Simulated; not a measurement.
# Nb2Al2B2, a composed functional: a self-consistent calculation at fixed positions

Program: an electronic-structure code (development build), plane waves with its own PAW datasets. The cell is a known structure type with other elements put in, at an estimated volume. It was generated, and needn't be a real material.

## Input

Lengths are in Å, energies in eV and positions fractional. Keys for the starting density, mixing and convergence are left out.

```yaml
crystal:
  lattice:
    - [3.20981282, 0.0, 0.0]
    - [1.60490691, -6.98508347, 0.0]
    - [0.0, 0.0, -3.10444828]
  atoms:
    - { symbol: Nb, position: [0.41052, 0.17896, 0.75] }
    - { symbol: Nb, position: [0.58948, 0.82104, 0.25] }
    - { symbol: Al, position: [0.19849, 0.60302, 0.75] }
    - { symbol: Al, position: [0.80151, 0.39698, 0.25] }
    - { symbol: B, position: [0.9662, 0.0676, 0.25] }
    - { symbol: B, position: [0.0338, 0.9324, 0.75] }
kpoints:
  mp_grid: { grid: [6, 3, 6], shift: [0.5, 0.5, 0.0] }
magnetization:
  spin_polarized: false
scf:
  occupations: { method: fermi_dirac }
  lower_state_search: "off"
hamiltonian:
  pseudopotentials: { kind: paw }
  xc: { exchange: { pbe: 0.64, rpbe: 0.36 }, correlation: pbesol }
basis:
  ecutwfc: 420
```

## Result

- Free energy: -10522.1472 eV per cell, -1753.6912 eV per atom (its zero depends on the PAW datasets)
- Energy extrapolated to zero smearing: -10522.1050 eV per cell
- Valence electrons: 38
- k-points at the start of the run: 36
- Spin: not polarised

Electrons near each atom are the smooth valence density's integral over a sphere (radii in Å: Nb 1.40, Al 1.40, B 1.15). The spheres may overlap, only waves up to 11 Å⁻¹ are summed, and the values aren't ionic charges.

| Atom | Electrons |
|---|---|
| Nb 1 | 11.84 |
| Nb 2 | 11.84 |
| Al 3 | 2.59 |
| Al 4 | 2.59 |
| B 5 | 3.37 |
| B 6 | 3.37 |

Long-wave Fourier components of the smooth valence density, as its integral over the cell times exp(-iG·r), in electrons:

| h k l | d, Å | Re | Im |
|---|---|---|---|
| 0 1 0 | 6.985 | 11.0 | 0.00 |
| 0 2 0 | 3.493 | -7.24 | 0.00 |
| 1 0 0 | 3.128 | -8.80 | 0.00 |
| 1 1 0 | 3.128 | -8.80 | 0.00 |
| 0 1 1 | 2.837 | 9.94 | 0.00 |
| 0 1 -1 | 2.837 | -9.94 | 0.00 |
| 1 2 0 | 2.643 | 2.76 | 0.00 |
| 1 -1 0 | 2.643 | 2.76 | 0.00 |
| 0 3 0 | 2.328 | -8.85 | 0.00 |
| 0 2 1 | 2.320 | 6.20 | 0.00 |
| 0 2 -1 | 2.320 | -6.20 | 0.00 |
| 1 0 1 | 2.204 | 4.95 | 0.00 |
| 1 0 -1 | 2.204 | -4.95 | 0.00 |
| 1 1 1 | 2.204 | -4.95 | 0.00 |

This state isn't known to be the ground state.
